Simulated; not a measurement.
# O4Ag2K2Na4, r2SCAN: a self-consistent calculation at fixed positions

Program: an electronic-structure code (development build), plane waves with its own PAW datasets. The cell is a known structure type with other elements put in, at an estimated volume, with no exact symmetry. It was generated, and needn't be a real material.

## Input

Lengths are in Å, energies in eV and positions fractional. Keys for the starting density, mixing and convergence are left out.

```yaml
crystal:
  lattice:
    - [10.13392877, 0.04253129, -0.02480118]
    - [0.02269213, 5.4240654, 0.02324115]
    - [-0.00967277, 0.01698917, 3.96838408]
  atoms:
    - { symbol: O, position: [0.138945, 0.750443, 0.02933] }
    - { symbol: O, position: [0.85271, 0.231243, 0.002983] }
    - { symbol: O, position: [0.649617, 0.748227, 0.462347] }
    - { symbol: O, position: [0.356208, 0.283299, 0.48714] }
    - { symbol: Ag, position: [0.000608, 0.99103, 0.967195] }
    - { symbol: Ag, position: [0.498361, 0.488065, 0.506062] }
    - { symbol: K, position: [0.999634, 0.515873, 0.488286] }
    - { symbol: K, position: [0.48885, 0.989903, 0.979797] }
    - { symbol: Na, position: [0.276061, 0.396288, 0.983868] }
    - { symbol: Na, position: [0.742843, 0.60719, 0.985227] }
    - { symbol: Na, position: [0.756687, 0.102596, 0.474974] }
    - { symbol: Na, position: [0.246841, 0.887305, 0.476463] }
kpoints:
  mp_grid: { grid: [2, 4, 5], shift: [0.5, 0.5, 0.0] }
magnetization:
  spin_polarized: false
scf:
  occupations: { method: gaussian, width: 0.0147 }
  lower_state_search: "off"
hamiltonian:
  pseudopotentials: { kind: paw }
  xc: r2scan
basis:
  ecutwfc: 500
```

## Result

- Free energy: -26523.8294 eV per cell, -2210.3191 eV per atom (its zero depends on the PAW datasets)
- Energy extrapolated to zero smearing: -26523.8294 eV per cell
- Valence electrons: 116
- k-points at the start of the run: 20
- Spin: not polarised

Electrons near each atom are the smooth valence density's integral over a sphere (radii in Å: O 0.95, Ag 1.40, K 1.40, Na 1.40). The spheres may overlap, only waves up to 11 Å⁻¹ are summed, and the values aren't ionic charges.

| Atom | Electrons |
|---|---|
| O 1 | 5.66 |
| O 2 | 5.63 |
| O 3 | 5.60 |
| O 4 | 5.73 |
| Ag 5 | 18.45 |
| Ag 6 | 18.53 |
| K 7 | 7.88 |
| K 8 | 7.87 |
| Na 9 | 8.47 |
| Na 10 | 8.40 |
| Na 11 | 8.45 |
| Na 12 | 8.36 |

Long-wave Fourier components of the smooth valence density, as its integral over the cell times exp(-iG·r), in electrons:

| h k l | d, Å | Re | Im |
|---|---|---|---|
| 1 0 0 | 10.134 | -0.98 | -0.33 |
| 0 1 0 | 5.424 | -0.68 | 1.58 |
| 2 0 0 | 5.067 | 9.99 | 3.31 |
| 1 1 0 | 4.799 | 21.2 | 4.44 |
| 1 -1 0 | 4.765 | 20.8 | -1.74 |
| 0 0 1 | 3.968 | -0.17 | 0.40 |
| 2 1 0 | 3.718 | 22.3 | -0.98 |
| 1 0 -1 | 3.701 | 26.9 | -1.31 |
| 1 0 1 | 3.689 | 27.2 | 1.27 |
| 2 -1 0 | 3.687 | -22.4 | -1.22 |
| 3 0 0 | 3.378 | 3.34 | -3.65 |
| 0 1 1 | 3.216 | 18.3 | 1.94 |
| 0 1 -1 | 3.190 | 15.3 | 0.61 |
| 2 0 -1 | 3.132 | 1.93 | -3.47 |

This state isn't known to be the ground state.
